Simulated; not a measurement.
# Li4Ge2, RPBE: a self-consistent calculation at fixed positions

Program: an electronic-structure code (development build), plane waves with its own PAW datasets. The cell is a known structure type with other elements put in, then strained and with its atoms displaced. It was generated, and needn't be a real material.

## Input

Lengths are in Å, energies in eV and positions fractional. Keys for the starting density, mixing and convergence are left out.

```yaml
crystal:
  lattice:
    - [4.665119, 0.079023, 0.021462]
    - [2.249916, -4.666188, -0.002099]
    - [-0.02053, -0.011736, -4.246555]
  atoms:
    - { symbol: Li, position: [0.343708, 0.243016, 0.721292] }
    - { symbol: Li, position: [0.546067, 0.76493, 0.248765] }
    - { symbol: Ge, position: [0.035971, 0.83938, 0.741861] }
    - { symbol: Ge, position: [0.886015, 0.176914, 0.2662] }
    - { symbol: Li, position: [0.741009, 0.518783, 0.758398] }
    - { symbol: Li, position: [0.244557, 0.535688, 0.293517] }
kpoints:
  mp_grid: { grid: [4, 4, 4], shift: [0.5, 0.5, 0.0] }
magnetization:
  spin_polarized: false
scf:
  occupations: { method: fermi_dirac }
  lower_state_search: "off"
hamiltonian:
  pseudopotentials: { kind: paw }
  xc: rpbe
basis:
  ecutwfc: 420
```

## Result

- Free energy: -9424.0203 eV per cell, -1570.6700 eV per atom (its zero depends on the PAW datasets)
- Energy extrapolated to zero smearing: -9423.9964 eV per cell
- Valence electrons: 40
- k-points at the start of the run: 32
- Spin: not polarised

Electrons near each atom are the smooth valence density's integral over a sphere (radii in Å: Li 1.40, Ge 1.40). The spheres may overlap, only waves up to 11 Å⁻¹ are summed, and the values aren't ionic charges.

| Atom | Electrons |
|---|---|
| Li 1 | 2.62 |
| Li 2 | 2.67 |
| Ge 3 | 12.90 |
| Ge 4 | 12.86 |
| Li 5 | 2.87 |
| Li 6 | 2.89 |

Long-wave Fourier components of the smooth valence density, as its integral over the cell times exp(-iG·r), in electrons:

| h k l | d, Å | Re | Im |
|---|---|---|---|
| 0 1 0 | 4.704 | 7.22 | 0.19 |
| 0 0 1 | 4.246 | -2.64 | 0.10 |
| 1 0 0 | 4.236 | 16.3 | 3.71 |
| 1 1 0 | 4.122 | 16.0 | 2.70 |
| 0 1 1 | 3.160 | -13.8 | 1.42 |
| 0 1 -1 | 3.144 | 13.2 | 0.01 |
| 1 0 -1 | 3.015 | -7.99 | -2.41 |
| 1 0 1 | 2.983 | 5.78 | 3.09 |
| 1 1 -1 | 2.966 | 8.44 | 2.58 |
| 1 1 1 | 2.949 | -10.6 | -4.05 |
| 1 -1 0 | 2.645 | 2.20 | 0.79 |
| 1 2 0 | 2.562 | 0.50 | 0.61 |
| 0 2 0 | 2.352 | -8.67 | -0.04 |
| 2 1 0 | 2.331 | 20.1 | 8.51 |

This state isn't known to be the ground state.
